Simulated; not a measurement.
# Ru2F4, a composed functional: a self-consistent calculation at fixed positions

Program: an electronic-structure code (development build), plane waves with its own PAW datasets. The cell is a known structure type with other elements put in, at an estimated volume. It was generated, and needn't be a real material.

## Input

Lengths are in Å, energies in eV and positions fractional. Keys for the starting density, mixing and convergence are left out.

```yaml
crystal:
  lattice:
    - [4.760227, 0.0, 0.0]
    - [0.0, 4.760227, 0.0]
    - [0.0, 0.0, 3.223705]
  atoms:
    - { symbol: Ru, position: [0.0, 0.0, 0.0], spin: 2.0 }
    - { symbol: Ru, position: [0.5, 0.5, 0.5], spin: 2.0 }
    - { symbol: F, position: [0.306, 0.306, 0.0] }
    - { symbol: F, position: [0.194, 0.806, 0.5] }
    - { symbol: F, position: [0.694, 0.694, 0.0] }
    - { symbol: F, position: [0.806, 0.194, 0.5] }
kpoints:
  mp_grid: { grid: [2, 2, 3], shift: [0, 0, 0] }
magnetization:
  spin_polarized: true
scf:
  occupations: { method: fermi_dirac, width: 0.0492 }
hamiltonian:
  pseudopotentials: { kind: paw }
  xc:
    exchange: pbe
    correlation: pbe
    exx: { coeff: 0.465, omega: 0.283 }
basis:
  ecutwfc: 420
```

## Result

The hybrid ran on the mesh above. Its free energy and density were then corrected to a 4×4×6 mesh, by adding the change that a PBE run showed between the two meshes.

- Free energy: -14994.4822 eV per cell, -2499.0804 eV per atom (its zero depends on the PAW datasets)
- Valence electrons: 60
- k-points at the start of the run: 6
- Spin: collinear, with every site's spin moment under 0.01 μB

Electrons near each atom are the smooth valence density's integral over a sphere (radii in Å: Ru 1.40, F 0.96). The spheres may overlap, only waves up to 11 Å⁻¹ are summed, and the values aren't ionic charges.

| Atom | Electrons |
|---|---|
| Ru 1 | 15.14 |
| Ru 2 | 15.14 |
| F 3 | 6.83 |
| F 4 | 6.83 |
| F 5 | 6.83 |
| F 6 | 6.83 |

Long-wave Fourier components of the smooth valence density, as its integral over the cell times exp(-iG·r), in electrons:

| h k l | d, Å | Re | Im |
|---|---|---|---|
| 1 1 0 | 3.366 | 23.7 | 0.00 |
| 1 -1 0 | 3.366 | 23.7 | 0.00 |
| 0 1 1 | 2.669 | 10.2 | 0.00 |
| 0 1 -1 | 2.669 | 10.2 | 0.00 |
| 1 0 1 | 2.669 | 10.2 | 0.00 |
| 1 0 -1 | 2.669 | 10.2 | 0.00 |
| 0 2 0 | 2.380 | 0.82 | 0.00 |
| 2 0 0 | 2.380 | 0.82 | 0.00 |
| 1 1 1 | 2.328 | -16.2 | 0.00 |
| 1 1 -1 | 2.328 | -16.2 | 0.00 |
| 1 -1 1 | 2.328 | 16.2 | 0.00 |
| 1 -1 -1 | 2.328 | 16.2 | 0.00 |
| 1 2 0 | 2.129 | 10.4 | 0.00 |
| 1 -2 0 | 2.129 | -10.4 | 0.00 |

This state isn't known to be the ground state.
